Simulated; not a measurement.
# Br6Os2, PBE: a self-consistent calculation at fixed positions

Program: an electronic-structure code (development build), plane waves with its own PAW datasets. The cell is a known structure type with other elements put in, then strained and with its atoms displaced. It was generated, and needn't be a real material.

## Input

Lengths are in Å, energies in eV and positions fractional. Keys for the starting density, mixing and convergence are left out.

```yaml
crystal:
  lattice:
    - [6.2696, -0.078695, 0.087584]
    - [3.203377, -5.647263, 0.056859]
    - [1.939395, -0.011097, -5.837608]
  atoms:
    - { symbol: Br, position: [0.391695, 0.688548, 0.260428] }
    - { symbol: Br, position: [0.906504, 0.643393, 0.766316] }
    - { symbol: Br, position: [0.5795, 0.355638, 0.773253] }
    - { symbol: Br, position: [0.044255, 0.363774, 0.213181] }
    - { symbol: Os, position: [0.172301, 0.661219, 0.983146] }
    - { symbol: Os, position: [0.836758, 0.36018, 0.013978] }
    - { symbol: Br, position: [0.238558, 0.008905, 0.768851] }
    - { symbol: Br, position: [0.755862, 0.047981, 0.232357] }
kpoints:
  mp_grid: { grid: [4, 3, 3], shift: [0.5, 0.0, 0.5] }
magnetization:
  spin_polarized: false
scf:
  occupations: { method: gaussian, width: 0.2498 }
  lower_state_search: "off"
hamiltonian:
  pseudopotentials: { kind: paw }
  xc: pbe
basis:
  ecutwfc: 420
```

## Result

- Free energy: -39466.0511 eV per cell, -4933.2564 eV per atom (its zero depends on the PAW datasets)
- Energy extrapolated to zero smearing: -39465.9226 eV per cell
- Valence electrons: 74
- k-points at the start of the run: 18
- Spin: not polarised

Electrons near each atom are the smooth valence density's integral over a sphere (radii in Å: Br 1.40, Os 1.40). The spheres may overlap, only waves up to 11 Å⁻¹ are summed, and the values aren't ionic charges.

| Atom | Electrons |
|---|---|
| Br 1 | 6.08 |
| Br 2 | 6.29 |
| Br 3 | 6.25 |
| Br 4 | 6.72 |
| Os 5 | 14.76 |
| Os 6 | 15.38 |
| Br 7 | 6.09 |
| Br 8 | 6.15 |

Long-wave Fourier components of the smooth valence density, as its integral over the cell times exp(-iG·r), in electrons:

| h k l | d, Å | Re | Im |
|---|---|---|---|
| 0 0 1 | 5.864 | 30.5 | 0.31 |
| 0 1 0 | 5.607 | -17.2 | 0.07 |
| 1 1 0 | 5.329 | 12.7 | -2.97 |
| 1 0 0 | 5.220 | 14.0 | 0.31 |
| 1 1 1 | 4.604 | 8.17 | -2.79 |
| 1 0 1 | 4.545 | 15.5 | -0.52 |
| 0 1 -1 | 4.061 | -11.5 | 0.34 |
| 0 1 1 | 4.044 | -15.5 | -1.16 |
| 1 1 -1 | 3.505 | 8.84 | 0.32 |
| 1 0 -1 | 3.468 | 8.94 | 0.62 |
| 1 2 0 | 3.205 | -15.8 | 2.66 |
| 1 -1 0 | 3.134 | -21.2 | -1.14 |
| 2 1 1 | 3.063 | 16.8 | -2.55 |
| 1 2 1 | 3.021 | -0.94 | 0.11 |

This state isn't known to be the ground state.
